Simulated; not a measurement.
# BaMgO6Cl2, PBE: a self-consistent calculation at fixed positions

Program: an electronic-structure code (development build), plane waves with its own PAW datasets. The cell is a known structure type with other elements put in, then strained and with its atoms displaced. It was generated, and needn't be a real material.

## Input

Lengths are in Å, energies in eV and positions fractional. Keys for the starting density, mixing and convergence are left out.

```yaml
crystal:
  lattice:
    - [5.577455, -0.023791, -0.177617]
    - [-2.809331, 4.68387, 0.185879]
    - [-2.993126, 1.693874, 6.429838]
  atoms:
    - { symbol: Ba, position: [0.50638, 0.49868, 0.493797] }
    - { symbol: Mg, position: [0.000253, 0.992513, 0.001291] }
    - { symbol: O, position: [0.116816, 0.440819, 0.778268] }
    - { symbol: O, position: [0.544351, 0.890103, 0.768708] }
    - { symbol: O, position: [0.112401, 0.889138, 0.771779] }
    - { symbol: O, position: [0.447181, 0.106533, 0.21967] }
    - { symbol: O, position: [0.893464, 0.551632, 0.22603] }
    - { symbol: O, position: [0.907519, 0.115475, 0.229669] }
    - { symbol: Cl, position: [0.25769, 0.737177, 0.779723] }
    - { symbol: Cl, position: [0.7383, 0.264389, 0.212791] }
kpoints:
  mp_grid: { grid: [4, 4, 3], shift: [0.0, 0.0, 0.0] }
magnetization:
  spin_polarized: false
scf:
  occupations: { method: fermi_dirac }
  lower_state_search: "off"
hamiltonian:
  pseudopotentials: { kind: paw }
  xc: pbe
basis:
  ecutwfc: 420
```

## Result

- Free energy: -13419.3784 eV per cell, -1341.9378 eV per atom (its zero depends on the PAW datasets)
- Energy extrapolated to zero smearing: -13419.2897 eV per cell
- Valence electrons: 70
- k-points at the start of the run: 26
- Spin: not polarised

Electrons near each atom are the smooth valence density's integral over a sphere (radii in Å: Ba 1.40, Mg 1.40, O 0.95, Cl 1.28). The spheres may overlap, only waves up to 11 Å⁻¹ are summed, and the values aren't ionic charges.

| Atom | Electrons |
|---|---|
| Ba 1 | 7.26 |
| Mg 2 | 8.92 |
| O 3 | 6.10 |
| O 4 | 6.10 |
| O 5 | 6.06 |
| O 6 | 6.07 |
| O 7 | 6.15 |
| O 8 | 5.93 |
| Cl 9 | 10.64 |
| Cl 10 | 10.34 |

Long-wave Fourier components of the smooth valence density, as its integral over the cell times exp(-iG·r), in electrons:

| h k l | d, Å | Re | Im |
|---|---|---|---|
| 0 0 1 | 6.295 | 9.04 | -0.29 |
| 1 -1 -1 | 4.735 | 7.78 | 0.13 |
| 1 0 0 | 4.588 | 8.29 | -0.86 |
| 0 1 0 | 4.491 | 7.97 | 0.04 |
| 1 0 -1 | 4.315 | -4.79 | 0.13 |
| 0 1 1 | 4.254 | -4.97 | 0.21 |
| 1 -1 0 | 4.154 | -4.51 | -0.70 |
| 1 -1 -2 | 3.498 | 29.4 | -1.53 |
| 1 0 1 | 3.301 | 27.7 | -0.84 |
| 0 1 -1 | 3.255 | 27.1 | -0.36 |
| 0 0 2 | 3.148 | -21.0 | -0.46 |
| 1 0 -2 | 3.010 | -6.46 | 0.69 |
| 0 1 2 | 2.996 | -6.00 | -0.71 |
| 1 -1 1 | 2.865 | -5.74 | -0.77 |

This state isn't known to be the ground state.
